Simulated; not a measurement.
# Sb4S4, r2SCANh: a self-consistent calculation at fixed positions

Program: an electronic-structure code (development build), plane waves with its own PAW datasets. The cell is a known structure type with other elements put in, at an estimated volume. It was generated, and needn't be a real material.

## Input

Lengths are in Å, energies in eV and positions fractional. Keys for the starting density, mixing and convergence are left out.

```yaml
crystal:
  lattice:
    - [-3.879859, 3.879859, 3.372381]
    - [3.879859, -3.879859, 3.372381]
    - [3.879859, 3.879859, -3.372381]
  atoms:
    - { symbol: Sb, position: [0.25, 0.25, 0.0] }
    - { symbol: Sb, position: [0.75, 0.75, 0.0] }
    - { symbol: Sb, position: [0.75, 0.25, 0.5] }
    - { symbol: Sb, position: [0.25, 0.75, 0.5] }
    - { symbol: S, position: [0.6784, 0.1784, 0.8568] }
    - { symbol: S, position: [0.1784, 0.3216, 0.5] }
    - { symbol: S, position: [0.3216, 0.8216, 0.1432] }
    - { symbol: S, position: [0.8216, 0.6784, 0.5] }
kpoints:
  mp_grid: { grid: [2, 2, 2], shift: [0, 0, 0] }
magnetization:
  spin_polarized: false
scf:
  occupations: { method: fermi_dirac }
hamiltonian:
  pseudopotentials: { kind: paw }
  xc: r2scanh
basis:
  ecutwfc: 500
```

## Result

The hybrid ran on the mesh above. Its free energy and density were then corrected to a 4×4×4 mesh, by adding the change that an r2SCAN run showed between the two meshes.

- Free energy: -29615.6172 eV per cell, -3701.9522 eV per atom (its zero depends on the PAW datasets)
- Valence electrons: 84
- k-points at the start of the run: 4
- Spin: not polarised

Electrons near each atom are the smooth valence density's integral over a sphere (radii in Å: Sb 1.40, S 1.32). The spheres may overlap, only waves up to 11 Å⁻¹ are summed, and the values aren't ionic charges.

| Atom | Electrons |
|---|---|
| Sb 1 | 12.76 |
| Sb 2 | 12.76 |
| Sb 3 | 12.98 |
| Sb 4 | 12.98 |
| S 5 | 5.21 |
| S 6 | 5.21 |
| S 7 | 5.21 |
| S 8 | 5.21 |

Long-wave Fourier components of the smooth valence density, as its integral over the cell times exp(-iG·r), in electrons:

| h k l | d, Å | Re | Im |
|---|---|---|---|
| 0 0 1 | 5.487 | -3.33 | 0.00 |
| 1 -1 0 | 5.487 | -3.33 | 0.00 |
| 1 -1 1 | 3.880 | 33.0 | 0.00 |
| 1 -1 -1 | 3.880 | 33.0 | 0.00 |
| 1 1 -1 | 3.372 | -25.8 | 0.00 |
| 0 1 1 | 3.086 | 7.80 | 0.00 |
| 0 1 -2 | 3.086 | -7.80 | 0.00 |
| 1 0 1 | 3.086 | -7.80 | 0.00 |
| 1 0 -2 | 3.086 | 7.80 | 0.00 |
| 1 -2 0 | 3.086 | -7.80 | 0.00 |
| 1 -2 1 | 3.086 | 7.80 | 0.00 |
| 2 -1 0 | 3.086 | 7.80 | 0.00 |
| 2 -1 -1 | 3.086 | -7.80 | 0.00 |
| 0 2 -1 | 2.873 | -1.69 | 0.00 |

This state isn't known to be the ground state.
